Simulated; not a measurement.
# Ag4Sb12, a composed functional: a self-consistent calculation at fixed positions

Program: an electronic-structure code (development build), plane waves with its own PAW datasets. The cell is a slab in vacuum. It was generated, and needn't be a real material.

## Input

Lengths are in Å, energies in eV and positions fractional. Keys for the starting density, mixing and convergence are left out.

```yaml
crystal:
  lattice:
    - [5.068989, 0.0, 0.0]
    - [-1.748937, -4.796599, 0.0]
    - [0.0, 0.0, 23.83104]
  atoms:
    - { symbol: Ag, position: [0.127794, 0.135103, 0.04208] }
    - { symbol: Ag, position: [0.556731, 0.593477, 0.217055] }
    - { symbol: Ag, position: [0.116562, 0.141098, 0.385987] }
    - { symbol: Ag, position: [0.57158, 0.600584, 0.574959] }
    - { symbol: Sb, position: [0.864005, 0.339624, 0.124504] }
    - { symbol: Sb, position: [0.406418, 0.894463, 0.301667] }
    - { symbol: Sb, position: [0.824479, 0.339307, 0.472072] }
    - { symbol: Sb, position: [0.307976, 0.843344, 0.656598] }
    - { symbol: Sb, position: [0.62665, 0.604179, 0.043482] }
    - { symbol: Sb, position: [0.06463, 0.142369, 0.211553] }
    - { symbol: Sb, position: [0.652514, 0.659189, 0.395995] }
    - { symbol: Sb, position: [0.018227, 0.11403, 0.581262] }
    - { symbol: Sb, position: [0.397327, 0.898471, 0.130294] }
    - { symbol: Sb, position: [0.874547, 0.400406, 0.303791] }
    - { symbol: Sb, position: [0.309376, 0.871585, 0.486018] }
    - { symbol: Sb, position: [0.786397, 0.364302, 0.665127] }
kpoints:
  mp_grid: { grid: [4, 4, 1], shift: [0.5, 0.0, 0.0] }
magnetization:
  spin_polarized: false
scf:
  occupations: { method: fermi_dirac }
  lower_state_search: "off"
hamiltonian:
  pseudopotentials: { kind: paw }
  xc: { exchange: { slater: 0.56, rpbe: 0.44 }, correlation: pbesol }
basis:
  ecutwfc: 420
```

## Result

- Free energy: -106578.9827 eV per cell, -6661.1864 eV per atom (its zero depends on the PAW datasets)
- Energy extrapolated to zero smearing: -106578.8584 eV per cell
- Valence electrons: 256
- k-points at the start of the run: 8
- Spin: not polarised

Electrons near each atom are the smooth valence density's integral over a sphere (radii in Å: Ag 1.40, Sb 1.40). The spheres may overlap, only waves up to 11 Å⁻¹ are summed, and the values aren't ionic charges.

| Atom | Electrons |
|---|---|
| Ag 1 | 17.97 |
| Ag 2 | 18.06 |
| Ag 3 | 18.03 |
| Ag 4 | 18.01 |
| Sb 5 | 13.25 |
| Sb 6 | 13.06 |
| Sb 7 | 13.09 |
| Sb 8 | 13.02 |
| Sb 9 | 13.00 |
| Sb 10 | 13.13 |
| Sb 11 | 13.08 |
| Sb 12 | 13.04 |
| Sb 13 | 13.12 |
| Sb 14 | 13.11 |
| Sb 15 | 13.00 |
| Sb 16 | 13.06 |

Long-wave Fourier components of the smooth valence density, as its integral over the cell times exp(-iG·r), in electrons:

| h k l | d, Å | Re | Im |
|---|---|---|---|
| 0 0 1 | 23.831 | -50.0 | -75.5 |
| 0 0 2 | 11.915 | 14.9 | -55.4 |
| 0 0 3 | 7.944 | 18.8 | -5.24 |
| 0 0 4 | 5.958 | -18.8 | -10.3 |
| 0 1 0 | 4.797 | -1.46 | -9.01 |
| 0 0 5 | 4.766 | 13.4 | -29.6 |
| 1 0 0 | 4.762 | -2.57 | 6.03 |
| 0 1 1 | 4.702 | -5.09 | -8.81 |
| 0 1 -1 | 4.702 | 9.03 | -5.27 |
| 1 0 1 | 4.670 | 0.19 | -5.78 |
| 1 0 -1 | 4.670 | 1.28 | -5.98 |
| 0 1 2 | 4.450 | 7.14 | 1.49 |
| 0 1 -2 | 4.450 | 5.20 | -7.85 |
| 1 0 2 | 4.422 | 10.2 | 7.63 |

This state isn't known to be the ground state.
